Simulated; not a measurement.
# Y2NiO5Ba, a composed functional: a self-consistent calculation at fixed positions

Program: an electronic-structure code (development build), plane waves with its own PAW datasets. The cell is a slab in vacuum. It was generated, and needn't be a real material.

## Input

Lengths are in Å, energies in eV and positions fractional. Keys for the starting density, mixing and convergence are left out.

```yaml
crystal:
  lattice:
    - [3.830234, 0.0, 0.0]
    - [0.055063, -5.820438, 0.0]
    - [0.0, 0.0, 22.11501129]
  atoms:
    - { symbol: "Y", position: [0.599686, 0.648555, 0.61564569] }
    - { symbol: "Y", position: [0.104026, 0.158596, 0.56319918] }
    - { symbol: Ni, position: [0.650762, 0.192523, 0.4620347] }
    - { symbol: O, position: [0.664847, 0.408861, 0.38435432] }
    - { symbol: O, position: [0.681766, 0.932644, 0.38739755] }
    - { symbol: O, position: [0.629263, 0.908666, 0.53590201] }
    - { symbol: O, position: [0.645641, 0.389933, 0.53382067] }
    - { symbol: O, position: [0.157715, 0.170076, 0.45800988] }
    - { symbol: Ba, position: [0.1405, 0.651187, 0.4631123] }
kpoints:
  mp_grid: { grid: [5, 3, 1], shift: [0.5, 0.0, 0.0] }
magnetization:
  spin_polarized: false
scf:
  occupations: { method: fermi_dirac }
  lower_state_search: "off"
hamiltonian:
  pseudopotentials: { kind: paw }
  xc: { exchange: { pbe: 0.77, rpbe: 0.23 }, correlation: vwn5 }
efield:
  axis: 3
  dipole_correction: true
  amplitude: -0.233
basis:
  ecutwfc: 420
```

## Result

- Free energy: -22555.0210 eV per cell, -2506.1134 eV per atom (its zero depends on the PAW datasets)
- Energy extrapolated to zero smearing: -22554.8154 eV per cell
- Valence electrons: 80
- k-points at the start of the run: 8
- Spin: not polarised

Electrons near each atom are the smooth valence density's integral over a sphere (radii in Å: Y 1.40, Ni 1.38, O 0.95, Ba 1.40). The spheres may overlap, only waves up to 11 Å⁻¹ are summed, and the values aren't ionic charges.

| Atom | Electrons |
|---|---|
| Y 1 | 8.81 |
| Y 2 | 8.88 |
| Ni 3 | 17.90 |
| O 4 | 5.28 |
| O 5 | 5.25 |
| O 6 | 5.64 |
| O 7 | 5.71 |
| O 8 | 5.65 |
| Ba 9 | 7.38 |

Long-wave Fourier components of the smooth valence density, as its integral over the cell times exp(-iG·r), in electrons:

| h k l | d, Å | Re | Im |
|---|---|---|---|
| 0 0 1 | 22.115 | -71.2 | -2.04 |
| 0 0 2 | 11.057 | 49.2 | 4.38 |
| 0 0 3 | 7.372 | -23.9 | -6.49 |
| 0 1 0 | 5.820 | 4.79 | -16.2 |
| 0 1 1 | 5.629 | -11.3 | 13.8 |
| 0 1 -1 | 5.629 | 0.32 | 19.3 |
| 0 0 4 | 5.529 | 4.51 | 7.55 |
| 0 1 2 | 5.151 | 16.1 | -13.1 |
| 0 1 -2 | 5.151 | -2.30 | -21.1 |
| 0 1 3 | 4.568 | -16.9 | 13.0 |
| 0 1 -3 | 4.568 | 1.77 | 19.6 |
| 0 0 5 | 4.423 | 4.63 | -7.51 |
| 0 1 4 | 4.009 | 13.6 | -11.6 |
| 0 1 -4 | 4.009 | -1.06 | -14.2 |

This state isn't known to be the ground state.
